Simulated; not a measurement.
# Cu4S8Yb4, a composed functional: a self-consistent calculation at fixed positions

Program: an electronic-structure code (development build), plane waves with its own PAW datasets. The cell is strained, with displaced atoms. It was generated, and needn't be a real material.

## Input

Lengths are in Å, energies in eV and positions fractional. Keys for the starting density, mixing and convergence are left out.

```yaml
crystal:
  lattice:
    - [12.968958, 0.187509, 0.159586]
    - [0.055728, 3.932018, 0.139061]
    - [0.075505, 0.221379, 6.096294]
  atoms:
    - { symbol: Cu, position: [0.441309, 0.211998, 0.403983] }
    - { symbol: Cu, position: [0.035973, 0.70217, 0.928245] }
    - { symbol: Cu, position: [0.949135, 0.3074, 0.14388] }
    - { symbol: Cu, position: [0.546516, 0.687539, 0.596502] }
    - { symbol: S, position: [0.299876, 0.215191, 0.208858] }
    - { symbol: S, position: [0.192595, 0.667199, 0.728538] }
    - { symbol: S, position: [0.772995, 0.24882, 0.285306] }
    - { symbol: S, position: [0.7132, 0.774055, 0.79465] }
    - { symbol: Yb, position: [0.12815, 0.246759, 0.483584] }
    - { symbol: Yb, position: [0.380699, 0.739464, 0.992566] }
    - { symbol: Yb, position: [0.625481, 0.215683, 0.98657] }
    - { symbol: Yb, position: [0.877709, 0.752245, 0.529398] }
    - { symbol: S, position: [0.461327, 0.27029, 0.772003] }
    - { symbol: S, position: [0.039414, 0.696623, 0.264896] }
    - { symbol: S, position: [0.957446, 0.227485, 0.742928] }
    - { symbol: S, position: [0.547383, 0.760957, 0.231009] }
kpoints:
  mp_grid: { grid: [2, 5, 3], shift: [0.5, 0.5, 0.0] }
magnetization:
  spin_polarized: false
scf:
  occupations: { method: methfessel_paxton, width: 0.0953 }
  lower_state_search: "off"
hamiltonian:
  pseudopotentials: { kind: paw }
  xc:
    exchange: { pbe: { weight: 1.0, kappa: 1.035, mu: 0.2113 } }
    correlation: pbe
basis:
  ecutwfc: 420
```

## Result

- Free energy: -88881.9374 eV per cell, -5555.1211 eV per atom (its zero depends on the PAW datasets)
- Energy extrapolated to zero smearing: -88881.9375 eV per cell
- Valence electrons: 220
- k-points at the start of the run: 15
- Spin: not polarised

Electrons near each atom are the smooth valence density's integral over a sphere (radii in Å: Cu 1.40, S 1.32, Yb 1.40). The spheres may overlap, only waves up to 11 Å⁻¹ are summed, and the values aren't ionic charges.

| Atom | Electrons |
|---|---|
| Cu 1 | 18.65 |
| Cu 2 | 18.92 |
| Cu 3 | 18.75 |
| Cu 4 | 18.69 |
| S 5 | 5.51 |
| S 6 | 5.42 |
| S 7 | 5.29 |
| S 8 | 5.47 |
| Yb 9 | 22.22 |
| Yb 10 | 22.22 |
| Yb 11 | 22.32 |
| Yb 12 | 22.17 |
| S 13 | 5.65 |
| S 14 | 5.83 |
| S 15 | 5.53 |
| S 16 | 5.54 |

Long-wave Fourier components of the smooth valence density, as its integral over the cell times exp(-iG·r), in electrons:

| h k l | d, Å | Re | Im |
|---|---|---|---|
| 1 0 0 | 12.962 | -0.15 | 1.24 |
| 2 0 0 | 6.481 | 59.4 | 3.40 |
| 0 0 1 | 6.083 | -0.36 | -1.55 |
| 1 0 1 | 5.557 | -14.7 | -3.26 |
| 1 0 -1 | 5.459 | -4.72 | 7.12 |
| 2 0 1 | 4.488 | 18.9 | -3.71 |
| 2 0 -1 | 4.385 | -16.0 | 0.61 |
| 3 0 0 | 4.321 | 3.70 | -0.86 |
| 0 1 0 | 3.923 | -10.8 | -0.68 |
| 1 1 0 | 3.784 | -13.6 | 3.39 |
| 1 -1 0 | 3.727 | -7.53 | 0.44 |
| 3 0 1 | 3.562 | 75.9 | -7.06 |
| 3 0 -1 | 3.485 | 84.2 | 3.77 |
| 0 1 1 | 3.409 | -40.9 | 1.96 |

This state isn't known to be the ground state.
